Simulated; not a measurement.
# Br12Al4, a composed functional: a self-consistent calculation at fixed positions

Program: an electronic-structure code (development build), plane waves with its own PAW datasets. The cell matches entry 1557154 of the Crystallography Open Database, at 1.045 times its volume per atom.

## Input

Lengths are in Å, energies in eV and positions fractional. Keys for the starting density, mixing and convergence are left out.

```yaml
crystal:
  lattice:
    - [10.45276305, 0.0, 0.0]
    - [0.0, 7.19952954, 0.0]
    - [-0.85778412, 0.0, 7.58753294]
  atoms:
    - { symbol: Br, position: [0.1463, 0.0686, 0.9185] }
    - { symbol: Br, position: [0.3537, 0.5686, 0.0815] }
    - { symbol: Br, position: [0.8537, 0.9314, 0.0815] }
    - { symbol: Br, position: [0.6463, 0.4314, 0.9185] }
    - { symbol: Br, position: [0.1676, 0.9153, 0.4007] }
    - { symbol: Br, position: [0.3324, 0.4153, 0.5993] }
    - { symbol: Br, position: [0.8324, 0.0847, 0.5993] }
    - { symbol: Br, position: [0.6676, 0.5847, 0.4007] }
    - { symbol: Br, position: [0.0096, 0.3925, 0.2499] }
    - { symbol: Br, position: [0.4904, 0.8925, 0.7501] }
    - { symbol: Br, position: [0.9904, 0.6075, 0.7501] }
    - { symbol: Br, position: [0.5096, 0.1075, 0.2499] }
    - { symbol: Al, position: [0.0508, 0.0918, 0.1975] }
    - { symbol: Al, position: [0.4492, 0.5918, 0.8025] }
    - { symbol: Al, position: [0.9492, 0.9082, 0.8025] }
    - { symbol: Al, position: [0.5508, 0.4082, 0.1975] }
kpoints:
  mp_grid: { grid: [2, 3, 3], shift: [0.5, 0.5, 0.5] }
magnetization:
  spin_polarized: false
scf:
  occupations: { method: fermi_dirac }
  lower_state_search: "off"
hamiltonian:
  pseudopotentials: { kind: paw }
  xc: { exchange: { pbe: 0.85, slater: 0.15 }, correlation: lyp }
basis:
  ecutwfc: 420
```

## Result

- Free energy: -35312.9732 eV per cell, -2207.0608 eV per atom (its zero depends on the PAW datasets)
- Energy extrapolated to zero smearing: -35312.9732 eV per cell
- Valence electrons: 96
- k-points at the start of the run: 6
- Spin: not polarised

Electrons near each atom are the smooth valence density's integral over a sphere (radii in Å: Br 1.40, Al 1.40). The spheres may overlap, only waves up to 11 Å⁻¹ are summed, and the values aren't ionic charges.

| Atom | Electrons |
|---|---|
| Br 1 | 6.11 |
| Br 2 | 6.11 |
| Br 3 | 6.11 |
| Br 4 | 6.11 |
| Br 5 | 6.11 |
| Br 6 | 6.11 |
| Br 7 | 6.11 |
| Br 8 | 6.11 |
| Br 9 | 6.10 |
| Br 10 | 6.10 |
| Br 11 | 6.10 |
| Br 12 | 6.10 |
| Al 13 | 2.36 |
| Al 14 | 2.36 |
| Al 15 | 2.36 |
| Al 16 | 2.36 |

Long-wave Fourier components of the smooth valence density, as its integral over the cell times exp(-iG·r), in electrons:

| h k l | d, Å | Re | Im |
|---|---|---|---|
| 0 0 1 | 7.588 | 3.98 | 0.00 |
| 1 1 0 | 5.917 | 9.84 | 0.00 |
| 1 -1 0 | 5.917 | 9.84 | 0.00 |
| 0 1 1 | 5.223 | -5.85 | 0.00 |
| 0 1 -1 | 5.223 | 5.85 | 0.00 |
| 2 0 0 | 5.193 | 9.79 | 0.00 |
| 1 1 -1 | 4.818 | 6.24 | 0.00 |
| 1 -1 -1 | 4.818 | 6.24 | 0.00 |
| 2 0 -1 | 4.529 | 10.9 | 0.00 |
| 1 1 1 | 4.528 | 1.49 | 0.00 |
| 1 -1 1 | 4.528 | 1.49 | 0.00 |
| 2 1 0 | 4.212 | -2.08 | 0.00 |
| 2 -1 0 | 4.212 | 2.08 | 0.00 |
| 2 0 1 | 4.077 | -0.84 | 0.00 |

This state isn't known to be the ground state.
